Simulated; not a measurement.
# Pb3, PBEsol: a self-consistent calculation at fixed positions

Program: an electronic-structure code (development build), plane waves with its own PAW datasets. The cell is a crystal's, with a point defect. It was generated, and needn't be a real material.

## Input

Lengths are in Å, energies in eV and positions fractional. Keys for the starting density, mixing and convergence are left out.

```yaml
crystal:
  lattice:
    - [4.855891, -0.004374, -0.006351]
    - [-0.004374, 4.923167, 0.011687]
    - [-0.006351, 0.011687, 4.940153]
  atoms:
    - { symbol: Pb, position: [0.968637, 0.516875, 0.507739] }
    - { symbol: Pb, position: [0.532412, 0.003176, 0.535631] }
    - { symbol: Pb, position: [0.52098, 0.513354, 0.993505] }
kpoints:
  mp_grid: { grid: [4, 4, 4], shift: [0.5, 0.5, 0.5] }
magnetization:
  spin_polarized: false
scf:
  occupations: { method: fermi_dirac }
  lower_state_search: "off"
hamiltonian:
  pseudopotentials: { kind: paw }
  xc: pbesol
basis:
  ecutwfc: 420
```

## Result

- Free energy: -35263.8202 eV per cell, -11754.6067 eV per atom (its zero depends on the PAW datasets)
- Energy extrapolated to zero smearing: -35263.7553 eV per cell
- Valence electrons: 42
- k-points at the start of the run: 32
- Spin: not polarised

Electrons near each atom are the smooth valence density's integral over a sphere (radii in Å: Pb 1.40). The spheres may overlap, only waves up to 11 Å⁻¹ are summed, and the values aren't ionic charges.

| Atom | Electrons |
|---|---|
| Pb 1 | 11.95 |
| Pb 2 | 11.94 |
| Pb 3 | 11.93 |

Long-wave Fourier components of the smooth valence density, as its integral over the cell times exp(-iG·r), in electrons:

| h k l | d, Å | Re | Im |
|---|---|---|---|
| 0 0 1 | 4.940 | -10.4 | 3.34 |
| 0 1 0 | 4.923 | -10.6 | 1.82 |
| 1 0 0 | 4.856 | -10.5 | 5.64 |
| 0 1 1 | 3.495 | -8.39 | 1.11 |
| 0 1 -1 | 3.479 | -8.28 | -1.16 |
| 1 0 -1 | 3.467 | -8.12 | -0.44 |
| 1 -1 0 | 3.460 | -7.96 | -1.40 |
| 1 0 1 | 3.458 | -9.12 | -4.04 |
| 1 1 0 | 3.454 | -8.43 | -0.72 |
| 1 -1 -1 | 2.841 | 20.6 | 2.08 |
| 1 1 1 | 2.833 | 20.2 | -3.95 |
| 1 1 -1 | 2.829 | 20.7 | -0.80 |
| 1 -1 1 | 2.827 | 20.2 | -1.06 |
| 0 0 2 | 2.470 | 17.1 | -2.65 |

This state isn't known to be the ground state.
